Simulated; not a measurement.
# NaF2H, PBEsol with spin-orbit coupling: a self-consistent calculation at fixed positions

Program: an electronic-structure code (development build), plane waves with its own PAW datasets. The cell matches entry 1010487 of the Crystallography Open Database, at 1.006 times its volume per atom.

## Input

Lengths are in Å, energies in eV and positions fractional. Keys for the starting density, mixing and convergence are left out.

```yaml
crystal:
  lattice:
    - [5.18002787, 0.0, 0.0]
    - [3.98378209, 3.31091952, 0.0]
    - [3.98378209, 1.43935641, 2.98168216]
  atoms:
    - { symbol: Na, position: [0.0, 0.0, 0.0] }
    - { symbol: F, position: [0.4167, 0.4167, 0.4167] }
    - { symbol: F, position: [0.5833, 0.5833, 0.5833] }
    - { symbol: H, position: [0.5, 0.5, 0.5] }
kpoints:
  mp_grid: { grid: [6, 6, 6], shift: [0.0, 0.0, 0.0] }
magnetization:
  noncollinear: true
  spin_orbit: true
scf:
  occupations: { method: gaussian, width: 0.0127 }
hamiltonian:
  pseudopotentials: { kind: paw_fr }
  xc: pbesol
basis:
  ecutwfc: 420
```

## Result

- Free energy: -3095.8637 eV per cell, -773.9659 eV per atom (its zero depends on the PAW datasets)
- Energy extrapolated to zero smearing: -3095.8637 eV per cell
- Valence electrons: 24
- k-points at the start of the run: 32
- Spin: spinor wavefunctions, with every site's spin moment under 0.01 μB

Electrons near each atom are the smooth valence density's integral over a sphere (radii in Å: Na 1.40, F 0.96, H 0.66). The spheres may overlap, only waves up to 11 Å⁻¹ are summed, and the values aren't ionic charges.

| Atom | Electrons |
|---|---|
| Na 1 | 8.34 |
| F 2 | 6.74 |
| F 3 | 6.74 |
| H 4 | 0.78 |

Long-wave Fourier components of the smooth valence density, as its integral over the cell times exp(-iG·r), in electrons:

| h k l | d, Å | Re | Im |
|---|---|---|---|
| 1 1 1 | 4.765 | 7.02 | 0.00 |
| 0 0 1 | 2.982 | -3.31 | 0.00 |
| 1 0 0 | 2.982 | -3.31 | 0.00 |
| 0 1 0 | 2.982 | -3.31 | 0.00 |
| 1 1 0 | 2.804 | 12.2 | 0.00 |
| 0 1 1 | 2.804 | 12.2 | 0.00 |
| 1 0 1 | 2.804 | 12.2 | 0.00 |
| 2 2 2 | 2.382 | -3.17 | 0.00 |
| 1 1 2 | 2.319 | 1.64 | 0.00 |
| 2 1 1 | 2.319 | 1.64 | 0.00 |
| 1 2 1 | 2.319 | 1.64 | 0.00 |
| 2 2 1 | 2.085 | 12.4 | 0.00 |
| 2 1 2 | 2.085 | 12.4 | 0.00 |
| 1 2 2 | 2.085 | 12.4 | 0.00 |

This state isn't known to be the ground state.
